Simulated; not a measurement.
# Se6Ag2Cl2In4, revPBE: a self-consistent calculation at fixed positions

Program: an electronic-structure code (development build), plane waves with its own PAW datasets. The cell is disordered. It was generated, and needn't be a real material.

## Input

Lengths are in Å, energies in eV and positions fractional. Keys for the starting density, mixing and convergence are left out.

```yaml
crystal:
  lattice:
    - [6.658816, 0.118677, -1.399658]
    - [0.217595, 7.360235, -0.335866]
    - [0.261016, -2.284045, 7.404533]
  atoms:
    - { symbol: Se, position: [0.460086, 0.241954, 0.204721] }
    - { symbol: Se, position: [0.847164, 0.16231, 0.382128] }
    - { symbol: Ag, position: [0.735473, 0.759005, 0.143018] }
    - { symbol: Ag, position: [0.229586, 0.385497, 0.52669] }
    - { symbol: Se, position: [0.656655, 0.338938, 0.694919] }
    - { symbol: Se, position: [0.14537, 0.181179, 0.824266] }
    - { symbol: Se, position: [0.197217, 0.561313, 0.203866] }
    - { symbol: Se, position: [0.044295, 0.846778, 0.503306] }
    - { symbol: Cl, position: [0.479168, 0.006862, 0.418813] }
    - { symbol: Cl, position: [0.378125, 0.563624, 0.916316] }
    - { symbol: In, position: [0.826895, 0.313633, 0.067195] }
    - { symbol: In, position: [0.143498, 0.936509, 0.115066] }
    - { symbol: In, position: [0.538075, 0.956994, 0.837061] }
    - { symbol: In, position: [0.678811, 0.625052, 0.494961] }
kpoints:
  mp_grid: { grid: [3, 3, 3], shift: [0.0, 0.5, 0.0] }
magnetization:
  spin_polarized: false
scf:
  occupations: { method: fermi_dirac, width: 0.0174 }
  lower_state_search: "off"
hamiltonian:
  pseudopotentials: { kind: paw }
  xc: revpbe
basis:
  ecutwfc: 420
```

## Result

- Free energy: -72610.9024 eV per cell, -5186.4930 eV per atom (its zero depends on the PAW datasets)
- Energy extrapolated to zero smearing: -72610.8977 eV per cell
- Valence electrons: 200
- k-points at the start of the run: 14
- Spin: not polarised

Electrons near each atom are the smooth valence density's integral over a sphere (radii in Å: Se 1.40, Ag 1.40, Cl 1.28, In 1.40). The spheres may overlap, only waves up to 11 Å⁻¹ are summed, and the values aren't ionic charges.

| Atom | Electrons |
|---|---|
| Se 1 | 14.81 |
| Se 2 | 14.77 |
| Ag 3 | 17.81 |
| Ag 4 | 17.79 |
| Se 5 | 14.75 |
| Se 6 | 14.74 |
| Se 7 | 14.73 |
| Se 8 | 14.72 |
| Cl 9 | 6.20 |
| Cl 10 | 6.15 |
| In 11 | 11.30 |
| In 12 | 11.25 |
| In 13 | 11.26 |
| In 14 | 11.26 |

Long-wave Fourier components of the smooth valence density, as its integral over the cell times exp(-iG·r), in electrons:

| h k l | d, Å | Re | Im |
|---|---|---|---|
| 0 0 1 | 7.207 | -8.51 | -24.5 |
| 0 1 0 | 6.941 | -1.01 | -22.4 |
| 1 0 0 | 6.708 | 0.46 | 0.18 |
| 0 1 -1 | 6.118 | -8.05 | 3.27 |
| 1 0 -1 | 5.354 | -12.7 | 8.39 |
| 1 1 -1 | 4.857 | -32.4 | -16.1 |
| 1 -1 0 | 4.826 | 15.3 | -0.53 |
| 1 1 0 | 4.821 | 1.43 | 11.3 |
| 1 0 1 | 4.561 | -3.86 | -8.52 |
| 0 1 1 | 4.331 | 22.4 | 5.48 |
| 1 -1 1 | 4.245 | -6.63 | 4.33 |
| 1 -1 -1 | 3.810 | -8.54 | -2.34 |
| 0 1 -2 | 3.748 | -16.4 | -5.95 |
| 0 2 -1 | 3.635 | 12.5 | -18.4 |

This state isn't known to be the ground state.
